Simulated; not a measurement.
# Mg2C2Ni6, a composed functional: a self-consistent calculation at fixed positions

Program: an electronic-structure code (development build), plane waves with its own PAW datasets. The cell is strained, with displaced atoms. It was generated, and needn't be a real material.

## Input

Lengths are in Å, energies in eV and positions fractional. Keys for the starting density, mixing and convergence are left out.

```yaml
crystal:
  lattice:
    - [3.839868, 0.024022, -3.800831]
    - [0.007465, 3.749945, -0.016557]
    - [3.857493, -0.009091, 3.818456]
  atoms:
    - { symbol: Mg, position: [0.999313, 0.997082, 0.001342] }
    - { symbol: Mg, position: [0.501677, 0.994987, 0.503107] }
    - { symbol: C, position: [0.992876, 0.503498, 0.494172] }
    - { symbol: C, position: [0.494844, 0.507345, 0.004619] }
    - { symbol: Ni, position: [0.242595, 0.500392, 0.74681] }
    - { symbol: Ni, position: [0.744299, 0.493135, 0.247803] }
    - { symbol: Ni, position: [0.006468, 0.999359, 0.500015] }
    - { symbol: Ni, position: [0.503333, 0.997764, 0.002303] }
    - { symbol: Ni, position: [0.249756, 0.505923, 0.244751] }
    - { symbol: Ni, position: [0.75087, 0.501631, 0.74843] }
kpoints:
  mp_grid: { grid: [4, 5, 4], shift: [0.0, 0.5, 0.0] }
magnetization:
  spin_polarized: false
scf:
  occupations: { method: cold, width: 0.1737 }
  lower_state_search: "off"
hamiltonian:
  pseudopotentials: { kind: paw }
  xc: { exchange: rpbe, correlation: lda }
basis:
  ecutwfc: 420
```

## Result

- Free energy: -39643.7787 eV per cell, -3964.3779 eV per atom (its zero depends on the PAW datasets)
- Energy extrapolated to zero smearing: -39643.7804 eV per cell
- Valence electrons: 136
- k-points at the start of the run: 42
- Spin: not polarised

Electrons near each atom are the smooth valence density's integral over a sphere (radii in Å: Mg 1.40, C 1.06, Ni 1.38). The spheres may overlap, only waves up to 11 Å⁻¹ are summed, and the values aren't ionic charges.

| Atom | Electrons |
|---|---|
| Mg 1 | 9.27 |
| Mg 2 | 9.26 |
| C 3 | 4.21 |
| C 4 | 4.22 |
| Ni 5 | 18.16 |
| Ni 6 | 18.27 |
| Ni 7 | 18.35 |
| Ni 8 | 18.35 |
| Ni 9 | 18.32 |
| Ni 10 | 18.23 |

Long-wave Fourier components of the smooth valence density, as its integral over the cell times exp(-iG·r), in electrons:

| h k l | d, Å | Re | Im |
|---|---|---|---|
| 0 0 1 | 5.428 | 0.28 | -0.35 |
| 1 0 0 | 5.402 | 0.28 | -0.15 |
| 1 0 1 | 3.849 | -20.1 | 1.81 |
| 1 0 -1 | 3.809 | -20.0 | -0.76 |
| 0 1 0 | 3.750 | -19.9 | 0.96 |
| 1 1 0 | 3.094 | 0.76 | -0.47 |
| 0 1 -1 | 3.090 | 0.02 | 0.10 |
| 0 1 1 | 3.080 | -0.48 | 0.13 |
| 1 -1 0 | 3.068 | -1.25 | 0.07 |
| 0 0 2 | 2.714 | -8.23 | -2.73 |
| 2 0 0 | 2.701 | -8.22 | -3.38 |
| 1 1 1 | 2.691 | -8.14 | -1.25 |
| 1 1 -1 | 2.684 | -8.21 | 3.24 |
| 1 -1 1 | 2.680 | -8.23 | 1.13 |

This state isn't known to be the ground state.
